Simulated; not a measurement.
# F6Au2K2, r2SCAN: a self-consistent calculation at fixed positions

Program: an electronic-structure code (development build), plane waves with its own PAW datasets. The cell is a known structure type with other elements put in, at an estimated volume, with no exact symmetry. It was generated, and needn't be a real material.

## Input

Lengths are in Å, energies in eV and positions fractional. Keys for the starting density, mixing and convergence are left out.

```yaml
crystal:
  lattice:
    - [-3.02942142, 2.99384785, 3.92377137]
    - [3.04094483, -3.04205588, 3.96926361]
    - [3.01491193, 3.02754639, -3.96048691]
  atoms:
    - { symbol: F, position: [0.727065, 0.217203, 0.932659] }
    - { symbol: F, position: [0.258296, 0.266154, 0.511866] }
    - { symbol: F, position: [0.27113, 0.8029, 0.040834] }
    - { symbol: F, position: [0.782051, 0.738714, 0.501346] }
    - { symbol: Au, position: [0.463856, 0.976492, 0.490836] }
    - { symbol: Au, position: [0.014699, 0.487418, 0.500649] }
    - { symbol: K, position: [0.221066, 0.250273, 0.986537] }
    - { symbol: K, position: [0.730171, 0.773672, 0.029382] }
    - { symbol: F, position: [0.741484, 0.230893, 0.49345] }
    - { symbol: F, position: [0.260355, 0.749191, 0.476706] }
kpoints:
  mp_grid: { grid: [4, 4, 4], shift: [0.0, 0.5, 0.0] }
magnetization:
  spin_polarized: false
scf:
  occupations: { method: methfessel_paxton, width: 0.0748 }
hamiltonian:
  pseudopotentials: { kind: paw }
  xc: r2scan
basis:
  ecutwfc: 500
```

## Result

- Free energy: -34266.7670 eV per cell, -3426.6767 eV per atom (its zero depends on the PAW datasets)
- Energy extrapolated to zero smearing: -34266.7670 eV per cell
- Valence electrons: 98
- k-points at the start of the run: 32
- Spin: not polarised

Electrons near each atom are the smooth valence density's integral over a sphere (radii in Å: F 0.96, Au 1.40, K 1.40). The spheres may overlap, only waves up to 11 Å⁻¹ are summed, and the values aren't ionic charges.

| Atom | Electrons |
|---|---|
| F 1 | 6.79 |
| F 2 | 6.80 |
| F 3 | 6.78 |
| F 4 | 6.74 |
| Au 5 | 19.20 |
| Au 6 | 18.11 |
| K 7 | 7.83 |
| K 8 | 7.83 |
| F 9 | 6.77 |
| F 10 | 7.09 |

Long-wave Fourier components of the smooth valence density, as its integral over the cell times exp(-iG·r), in electrons:

| h k l | d, Å | Re | Im |
|---|---|---|---|
| 0 1 -1 | 4.816 | -2.29 | 0.16 |
| 0 1 0 | 4.811 | 3.79 | 0.76 |
| 1 0 -1 | 4.798 | 0.88 | 3.31 |
| 1 0 0 | 4.759 | -0.71 | -4.80 |
| 1 -1 0 | 4.280 | -29.0 | 2.95 |
| 0 0 1 | 4.260 | -29.7 | -1.10 |
| 1 1 -1 | 3.946 | 27.7 | 0.09 |
| 1 -1 -1 | 3.028 | 23.1 | 0.11 |
| 1 -1 1 | 3.010 | 22.5 | 1.62 |
| 0 2 -1 | 2.917 | -21.2 | -0.89 |
| 1 1 -2 | 2.905 | -22.1 | -7.59 |
| 2 0 -1 | 2.886 | -20.5 | -8.19 |
| 1 1 0 | 2.885 | -21.7 | -3.18 |
| 1 -2 0 | 2.570 | -5.84 | -1.79 |

This state isn't known to be the ground state.
